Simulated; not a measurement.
# La4O4Te2, r2SCAN: a self-consistent calculation at fixed positions

Program: an electronic-structure code (development build), plane waves with its own PAW datasets. The cell is a slab in vacuum. It was generated, and needn't be a real material.

## Input

Lengths are in Å, energies in eV and positions fractional. Keys for the starting density, mixing and convergence are left out.

```yaml
crystal:
  lattice:
    - [4.211114, 0.0, 0.0]
    - [0.054852, -4.144341, 0.0]
    - [0.0, 0.0, 27.71738497]
  atoms:
    - { symbol: La, position: [0.757219, 0.688775, 0.4235937] }
    - { symbol: La, position: [0.285838, 0.219568, 0.64541242] }
    - { symbol: La, position: [0.814429, 0.691207, 0.28205966] }
    - { symbol: La, position: [0.187167, 0.264196, 0.51269505] }
    - { symbol: O, position: [0.75152, 0.14295, 0.46200458] }
    - { symbol: O, position: [0.279976, 0.673628, 0.71794034] }
    - { symbol: O, position: [0.218729, 0.841894, 0.47258309] }
    - { symbol: O, position: [0.794729, 0.232313, 0.71348481] }
    - { symbol: Te, position: [0.192497, 0.230637, 0.36021425] }
    - { symbol: Te, position: [0.79698, 0.738613, 0.58336767] }
kpoints:
  mp_grid: { grid: [4, 4, 1], shift: [0.5, 0.5, 0.0] }
magnetization:
  spin_polarized: false
scf:
  occupations: { method: fermi_dirac }
hamiltonian:
  pseudopotentials: { kind: paw }
  xc: r2scan
basis:
  ecutwfc: 500
efield:
  axis: 3
  dipole_correction: true
```

## Result

- Free energy: -41326.8464 eV per cell, -4132.6846 eV per atom (its zero depends on the PAW datasets)
- Energy extrapolated to zero smearing: -41326.7105 eV per cell
- Valence electrons: 100
- k-points at the start of the run: 8
- Spin: not polarised

Electrons near each atom are the smooth valence density's integral over a sphere (radii in Å: La 1.40, O 0.95, Te 1.40). The spheres may overlap, only waves up to 11 Å⁻¹ are summed, and the values aren't ionic charges.

| Atom | Electrons |
|---|---|
| La 1 | 8.29 |
| La 2 | 8.02 |
| La 3 | 8.10 |
| La 4 | 8.36 |
| O 5 | 5.73 |
| O 6 | 5.18 |
| O 7 | 5.74 |
| O 8 | 5.21 |
| Te 9 | 14.22 |
| Te 10 | 14.27 |

Long-wave Fourier components of the smooth valence density, as its integral over the cell times exp(-iG·r), in electrons:

| h k l | d, Å | Re | Im |
|---|---|---|---|
| 0 0 1 | 27.717 | -67.2 | -1.17 |
| 0 0 2 | 13.859 | 8.91 | 2.71 |
| 0 0 3 | 9.239 | 14.2 | -4.21 |
| 0 0 4 | 6.929 | -1.27 | 2.81 |
| 0 0 5 | 5.543 | -6.52 | 1.33 |
| 0 0 6 | 4.620 | -3.55 | -0.78 |
| 1 0 0 | 4.211 | 13.1 | 0.28 |
| 1 0 1 | 4.163 | -9.84 | -4.83 |
| 1 0 -1 | 4.163 | -8.68 | 4.34 |
| 0 1 0 | 4.144 | 1.18 | -1.05 |
| 0 1 1 | 4.099 | -5.27 | 0.06 |
| 0 1 -1 | 4.099 | -1.96 | 1.25 |
| 1 0 2 | 4.029 | 8.84 | 5.55 |
| 1 0 -2 | 4.029 | -4.39 | -1.06 |

This state isn't known to be the ground state.
